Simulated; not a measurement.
# Cu2Sb8Hf4, PBE: a self-consistent calculation at fixed positions

Program: an electronic-structure code (development build), plane waves with its own PAW datasets. The cell is a known structure type with other elements put in, at an estimated volume. It was generated, and needn't be a real material.

## Input

Lengths are in Å, energies in eV and positions fractional. Keys for the starting density, mixing and convergence are left out.

```yaml
crystal:
  lattice:
    - [4.187296, 0.0, 0.0]
    - [2.093648, -18.351454, 0.0]
    - [0.0, 0.0, -4.177268]
  atoms:
    - { symbol: Cu, position: [0.75, 0.5, 0.75] }
    - { symbol: Cu, position: [0.25, 0.5, 0.25] }
    - { symbol: Sb, position: [0.475, 0.05, 0.75] }
    - { symbol: Sb, position: [0.525, 0.95, 0.25] }
    - { symbol: Sb, position: [0.204, 0.592, 0.75] }
    - { symbol: Sb, position: [0.796, 0.408, 0.25] }
    - { symbol: Sb, position: [0.885, 0.23, 0.75] }
    - { symbol: Sb, position: [0.115, 0.77, 0.25] }
    - { symbol: Sb, position: [0.615, 0.77, 0.75] }
    - { symbol: Sb, position: [0.385, 0.23, 0.25] }
    - { symbol: Hf, position: [0.325, 0.35, 0.75] }
    - { symbol: Hf, position: [0.675, 0.65, 0.25] }
    - { symbol: Hf, position: [0.05, 0.9, 0.75] }
    - { symbol: Hf, position: [0.95, 0.1, 0.25] }
kpoints:
  mp_grid: { grid: [4, 1, 4], shift: [0.0, 0.0, 0.5] }
magnetization:
  spin_polarized: false
scf:
  occupations: { method: fermi_dirac }
  lower_state_search: "off"
hamiltonian:
  pseudopotentials: { kind: paw }
  xc: pbe
basis:
  ecutwfc: 420
```

## Result

- Free energy: -128012.4287 eV per cell, -9143.7449 eV per atom (its zero depends on the PAW datasets)
- Energy extrapolated to zero smearing: -128012.3071 eV per cell
- Valence electrons: 262
- k-points at the start of the run: 6
- Spin: not polarised

Electrons near each atom are the smooth valence density's integral over a sphere (radii in Å: Cu 1.40, Sb 1.40, Hf 1.40). The spheres may overlap, only waves up to 11 Å⁻¹ are summed, and the values aren't ionic charges.

| Atom | Electrons |
|---|---|
| Cu 1 | 18.47 |
| Cu 2 | 18.47 |
| Sb 3 | 13.27 |
| Sb 4 | 13.27 |
| Sb 5 | 13.26 |
| Sb 6 | 13.26 |
| Sb 7 | 13.25 |
| Sb 8 | 13.25 |
| Sb 9 | 13.26 |
| Sb 10 | 13.26 |
| Hf 11 | 23.78 |
| Hf 12 | 23.78 |
| Hf 13 | 23.79 |
| Hf 14 | 23.79 |

Long-wave Fourier components of the smooth valence density, as its integral over the cell times exp(-iG·r), in electrons:

| h k l | d, Å | Re | Im |
|---|---|---|---|
| 0 1 0 | 18.352 | -15.6 | 0.00 |
| 0 2 0 | 9.176 | 16.4 | 0.00 |
| 0 3 0 | 6.117 | -5.27 | 0.00 |
| 0 4 0 | 4.588 | -3.40 | 0.00 |
| 1 0 0 | 4.160 | 4.82 | 0.00 |
| 1 1 0 | 4.160 | 4.81 | 0.00 |
| 0 1 1 | 4.073 | 3.80 | 0.00 |
| 0 1 -1 | 4.073 | -3.80 | 0.00 |
| 1 2 0 | 3.962 | 27.8 | 0.00 |
| 1 -1 0 | 3.962 | 27.8 | 0.00 |
| 0 2 1 | 3.802 | -43.5 | 0.00 |
| 0 2 -1 | 3.802 | 43.5 | 0.00 |
| 0 5 0 | 3.670 | -26.5 | 0.00 |
| 1 3 0 | 3.637 | -21.5 | 0.00 |

This state isn't known to be the ground state.
